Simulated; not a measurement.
# Se2HoRb, PBE: a self-consistent calculation at fixed positions

Program: an electronic-structure code (development build), plane waves with its own PAW datasets. The cell is strained, with displaced atoms. It was generated, and needn't be a real material.

## Input

Lengths are in Å, energies in eV and positions fractional. Keys for the starting density, mixing and convergence are left out.

```yaml
crystal:
  lattice:
    - [2.087871, 3.599797, -0.024491]
    - [-2.050241, 3.578071, -0.071783]
    - [-1.973734, 1.08078, 8.347708]
  atoms:
    - { symbol: Se, position: [0.241293, 0.425988, 0.67625] }
    - { symbol: Se, position: [0.813047, 0.414547, 0.299915] }
    - { symbol: Ho, position: [0.560088, 0.963868, 0.492456] }
    - { symbol: Rb, position: [0.023852, 0.955471, 0.032214] }
kpoints:
  mp_grid: { grid: [5, 5, 2], shift: [0.0, 0.5, 0.5] }
magnetization:
  spin_polarized: false
scf:
  occupations: { method: fermi_dirac }
  lower_state_search: "off"
hamiltonian:
  pseudopotentials: { kind: paw }
  xc: pbe
basis:
  ecutwfc: 420
```

## Result

- Free energy: -25528.2646 eV per cell, -6382.0661 eV per atom (its zero depends on the PAW datasets)
- Energy extrapolated to zero smearing: -25527.9177 eV per cell
- Valence electrons: 62
- k-points at the start of the run: 25
- Spin: not polarised

Electrons near each atom are the smooth valence density's integral over a sphere (radii in Å: Se 1.40, Ho 1.40, Rb 1.40). The spheres may overlap, only waves up to 11 Å⁻¹ are summed, and the values aren't ionic charges.

| Atom | Electrons |
|---|---|
| Se 1 | 15.09 |
| Se 2 | 15.10 |
| Ho 3 | 18.95 |
| Rb 4 | 7.47 |

Long-wave Fourier components of the smooth valence density, as its integral over the cell times exp(-iG·r), in electrons:

| h k l | d, Å | Re | Im |
|---|---|---|---|
| 0 0 1 | 8.384 | -23.3 | -3.37 |
| 0 0 2 | 4.192 | 2.92 | -3.52 |
| 1 0 0 | 3.568 | -3.58 | 3.88 |
| 1 1 0 | 3.565 | -14.1 | 1.43 |
| 0 1 1 | 3.516 | -2.36 | 0.93 |
| 0 1 0 | 3.461 | -1.78 | -6.78 |
| 1 0 -1 | 3.456 | -4.45 | -0.11 |
| 1 1 1 | 3.427 | 1.24 | -9.72 |
| 1 1 -1 | 3.152 | 39.4 | 4.26 |
| 1 0 1 | 3.134 | 35.6 | -7.78 |
| 0 1 2 | 3.061 | 30.2 | 13.7 |
| 0 1 -1 | 2.955 | -1.45 | 3.18 |
| 1 0 -2 | 2.920 | 2.73 | 3.50 |
| 1 1 2 | 2.886 | 6.14 | 7.81 |

This state isn't known to be the ground state.
